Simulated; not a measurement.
# Eu, PBE: a self-consistent calculation at fixed positions

Program: an electronic-structure code (development build), plane waves with its own PAW datasets. The system is an isolated atom, molecule or cluster in a periodic box.

## Input

Lengths are in Å, energies in eV and positions fractional. Keys for the starting density, mixing and convergence are left out.

```yaml
crystal:
  lattice:
    - [9.591873, 0.0, 0.0]
    - [0.0, 7.000644, 0.0]
    - [0.0, 0.0, 8.956865]
  atoms:
    - { symbol: Eu, position: [0.646083, 0.203747, 0.04314] }
kpoints:
  mp_grid: { grid: [1, 1, 1], shift: [0.0, 0.0, 0.0] }
magnetization:
  spin_polarized: false
scf:
  occupations: { method: fermi_dirac }
  lower_state_search: "off"
hamiltonian:
  pseudopotentials: { kind: paw }
  xc: pbe
basis:
  ecutwfc: 420
```

## Result

- Free energy: -8757.5515 eV per cell, -8757.5515 eV per atom (its zero depends on the PAW datasets)
- Energy extrapolated to zero smearing: -8757.0663 eV per cell
- Valence electrons: 17
- k-points at the start of the run: 1
- Spin: not polarised

Electrons near each atom are the smooth valence density's integral over a sphere (radii in Å: Eu 1.40). The spheres may overlap, only waves up to 11 Å⁻¹ are summed, and the values aren't ionic charges.

| Atom | Electrons |
|---|---|
| Eu 1 | 14.65 |

Long-wave Fourier components of the smooth valence density, as its integral over the cell times exp(-iG·r), in electrons:

| h k l | d, Å | Re | Im |
|---|---|---|---|
| 1 0 0 | 9.592 | -9.52 | 12.5 |
| 0 0 1 | 8.957 | 14.9 | -4.15 |
| 0 1 0 | 7.001 | 4.17 | -13.9 |
| 1 0 1 | 6.546 | -5.39 | 13.4 |
| 1 0 -1 | 6.546 | -11.5 | 8.72 |
| 1 1 0 | 5.655 | 8.05 | 11.1 |
| 1 -1 0 | 5.655 | -12.8 | -4.86 |
| 0 1 1 | 5.516 | 0.27 | -13.6 |
| 0 1 -1 | 5.516 | 7.24 | -11.5 |
| 2 0 0 | 4.796 | -3.41 | -12.6 |
| 1 1 1 | 4.782 | 10.1 | 8.03 |
| 1 1 -1 | 4.782 | 4.50 | 12.1 |
| 1 -1 1 | 4.782 | -12.8 | -1.17 |
| 1 -1 -1 | 4.782 | -10.4 | -7.63 |

This state isn't known to be the ground state.
